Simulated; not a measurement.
# ErB2, PBE: a self-consistent calculation at fixed positions

Program: an electronic-structure code (development build), plane waves with its own PAW datasets. The cell is a known structure type with other elements put in, then strained and with its atoms displaced. It was generated, and needn't be a real material.

## Input

Lengths are in Å, energies in eV and positions fractional. Keys for the starting density, mixing and convergence are left out.

```yaml
crystal:
  lattice:
    - [1.63946, 2.83093, 0.001453]
    - [-1.640404, 2.831475, 0.000186]
    - [0.00134, 0.001001, 3.456671]
  atoms:
    - { symbol: Er, position: [0.963265, 0.989449, 0.988218] }
    - { symbol: B, position: [0.357947, 0.304377, 0.508758] }
    - { symbol: B, position: [0.622163, 0.64235, 0.511701] }
kpoints:
  mp_grid: { grid: [6, 6, 5], shift: [0.0, 0.0, 0.5] }
magnetization:
  spin_polarized: false
scf:
  occupations: { method: fermi_dirac }
  lower_state_search: "off"
hamiltonian:
  pseudopotentials: { kind: paw }
  xc: pbe
basis:
  ecutwfc: 420
```

## Result

- Free energy: -12398.6105 eV per cell, -4132.8702 eV per atom (its zero depends on the PAW datasets)
- Energy extrapolated to zero smearing: -12398.3810 eV per cell
- Valence electrons: 28
- k-points at the start of the run: 92
- Spin: not polarised

Electrons near each atom are the smooth valence density's integral over a sphere (radii in Å: Er 1.40, B 1.15). The spheres may overlap, only waves up to 11 Å⁻¹ are summed, and the values aren't ionic charges.

| Atom | Electrons |
|---|---|
| Er 1 | 20.46 |
| B 2 | 3.13 |
| B 3 | 3.12 |

Long-wave Fourier components of the smooth valence density, as its integral over the cell times exp(-iG·r), in electrons:

| h k l | d, Å | Re | Im |
|---|---|---|---|
| 0 0 1 | 3.457 | 12.4 | 1.42 |
| 0 1 0 | 2.838 | 12.7 | 0.70 |
| 1 0 0 | 2.838 | 11.8 | 3.10 |
| 1 1 0 | 2.831 | 12.6 | 3.92 |
| 1 0 1 | 2.194 | 11.7 | 3.34 |
| 0 1 -1 | 2.194 | 11.9 | 0.10 |
| 0 1 1 | 2.193 | 11.8 | 1.64 |
| 1 0 -1 | 2.192 | 12.1 | 1.88 |
| 1 1 1 | 2.191 | 10.9 | 4.12 |
| 1 1 -1 | 2.190 | 11.3 | 2.60 |
| 0 0 2 | 1.728 | 8.69 | 1.16 |
| 1 -1 0 | 1.640 | 7.90 | 1.23 |
| 1 2 0 | 1.636 | 7.34 | 2.80 |
| 2 1 0 | 1.636 | 6.83 | 3.93 |

This state isn't known to be the ground state.
